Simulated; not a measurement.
# In4, PBE0: a self-consistent calculation at fixed positions

Program: an electronic-structure code (development build), plane waves with its own PAW datasets. The cell is strained, with displaced atoms. It was generated, and needn't be a real material.

## Input

Lengths are in Å, energies in eV and positions fractional. Keys for the starting density, mixing and convergence are left out.

```yaml
crystal:
  lattice:
    - [-1.618696, 1.619812, 2.463794]
    - [4.857498, 1.619702, 2.464792]
    - [1.618586, 4.860317, -2.464445]
  atoms:
    - { symbol: In, position: [0.979246, 0.000537, 0.009214] }
    - { symbol: In, position: [0.513542, 0.484371, 0.023074] }
    - { symbol: In, position: [0.521229, 0.997285, 0.504085] }
    - { symbol: In, position: [0.024505, 0.516668, 0.502546] }
kpoints:
  mp_grid: { grid: [3, 2, 2], shift: [0, 0, 0] }
magnetization:
  spin_polarized: false
scf:
  occupations: { method: gaussian, width: 0.0605 }
hamiltonian:
  pseudopotentials: { kind: paw }
  xc: pbe0
basis:
  ecutwfc: 420
```

## Result

The hybrid ran on the mesh above. Its free energy and density were then corrected to a 5×4×4 mesh, by adding the change that a PBE run showed between the two meshes.

- Free energy: -22404.1056 eV per cell, -5601.0264 eV per atom (its zero depends on the PAW datasets)
- Valence electrons: 52
- k-points at the start of the run: 8
- Spin: not polarised

Electrons near each atom are the smooth valence density's integral over a sphere (radii in Å: In 1.40). The spheres may overlap, only waves up to 11 Å⁻¹ are summed, and the values aren't ionic charges.

| Atom | Electrons |
|---|---|
| In 1 | 11.37 |
| In 2 | 11.37 |
| In 3 | 11.37 |
| In 4 | 11.37 |

Long-wave Fourier components of the smooth valence density, as its integral over the cell times exp(-iG·r), in electrons:

| h k l | d, Å | Re | Im |
|---|---|---|---|
| 0 0 1 | 5.415 | -0.12 | -1.72 |
| 0 1 0 | 5.413 | 0.11 | 0.21 |
| 0 1 1 | 4.581 | -0.08 | -1.25 |
| 0 1 -1 | 3.356 | 0.21 | -2.62 |
| 1 0 0 | 3.355 | -0.07 | 1.60 |
| 1 1 0 | 2.930 | 0.24 | 3.78 |
| 1 0 -1 | 2.930 | -0.09 | 1.16 |
| 0 1 2 | 2.780 | 0.14 | 1.22 |
| 1 0 1 | 2.780 | 0.18 | 2.19 |
| 0 2 1 | 2.779 | 0.15 | 1.41 |
| 1 -1 0 | 2.779 | -0.09 | 1.05 |
| 0 0 2 | 2.708 | 27.0 | -3.31 |
| 1 1 1 | 2.707 | 26.9 | -3.25 |
| 0 2 0 | 2.707 | 27.0 | 0.10 |

This state isn't known to be the ground state.
